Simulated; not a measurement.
# GeHoAu, PBE +U: a self-consistent calculation at fixed positions

Program: an electronic-structure code (development build), plane waves with its own PAW datasets. The cell is a crystal's, with a point defect. It was generated, and needn't be a real material.

## Input

Lengths are in Å, energies in eV and positions fractional. Keys for the starting density, mixing and convergence are left out.

```yaml
crystal:
  lattice:
    - [0.000903, 3.050564, 3.059098]
    - [3.100914, -0.033575, 3.093576]
    - [3.079038, 3.063166, -0.011699]
  atoms:
    - { symbol: Ge, position: [0.016969, 0.983402, 0.013263] }
    - { symbol: Ho, position: [0.494747, 0.511648, 0.493913] }
    - { symbol: Au, position: [0.254396, 0.256425, 0.252241] }
kpoints:
  mp_grid: { grid: [5, 5, 5], shift: [0.5, 0.0, 0.0] }
magnetization:
  spin_polarized: false
scf:
  occupations: { method: cold, width: 0.0111 }
hamiltonian:
  pseudopotentials: { kind: paw }
  xc: pbe
  hubbard:
    projectors: all-electron-ortho-atomic
    sites: [{ species: Ho, l: f, u_eff: 5.91 }]
basis:
  ecutwfc: 420
```

## Result

- Free energy: -28759.8077 eV per cell, -9586.6026 eV per atom (its zero depends on the PAW datasets)
- Energy extrapolated to zero smearing: -28759.8076 eV per cell
- Valence electrons: 54
- k-points at the start of the run: 63
- Spin: not polarised

Electrons near each atom are the smooth valence density's integral over a sphere (radii in Å: Ge 1.40, Ho 1.40, Au 1.40). The spheres may overlap, only waves up to 11 Å⁻¹ are summed, and the values aren't ionic charges.

| Atom | Electrons |
|---|---|
| Ge 1 | 13.14 |
| Ho 2 | 19.19 |
| Au 3 | 18.28 |

Eigenvalues of the Hubbard occupation matrices (for one spin):

- Ho 2 4f: 0.01 0.14 1.00 1.00 1.00 1.00 1.00

Long-wave Fourier components of the smooth valence density, as its integral over the cell times exp(-iG·r), in electrons:

| h k l | d, Å | Re | Im |
|---|---|---|---|
| 0 1 0 | 3.593 | -5.00 | -11.2 |
| 0 0 1 | 3.559 | -4.64 | -14.8 |
| 1 1 1 | 3.541 | -3.34 | 12.4 |
| 1 0 0 | 3.540 | -4.83 | -14.9 |
| 0 1 1 | 3.089 | 11.7 | 0.39 |
| 1 1 0 | 3.082 | 11.6 | 0.24 |
| 1 0 1 | 3.073 | 11.4 | -0.37 |
| 0 1 -1 | 2.193 | 26.0 | 0.08 |
| 1 2 1 | 2.190 | 26.1 | -1.62 |
| 1 -1 0 | 2.186 | 25.9 | -0.42 |
| 1 0 -1 | 2.174 | 25.9 | -0.34 |
| 1 1 2 | 2.172 | 25.8 | -1.70 |
| 2 1 1 | 2.160 | 25.6 | -2.02 |
| 0 2 1 | 1.871 | -1.10 | 7.89 |

This state isn't known to be the ground state.
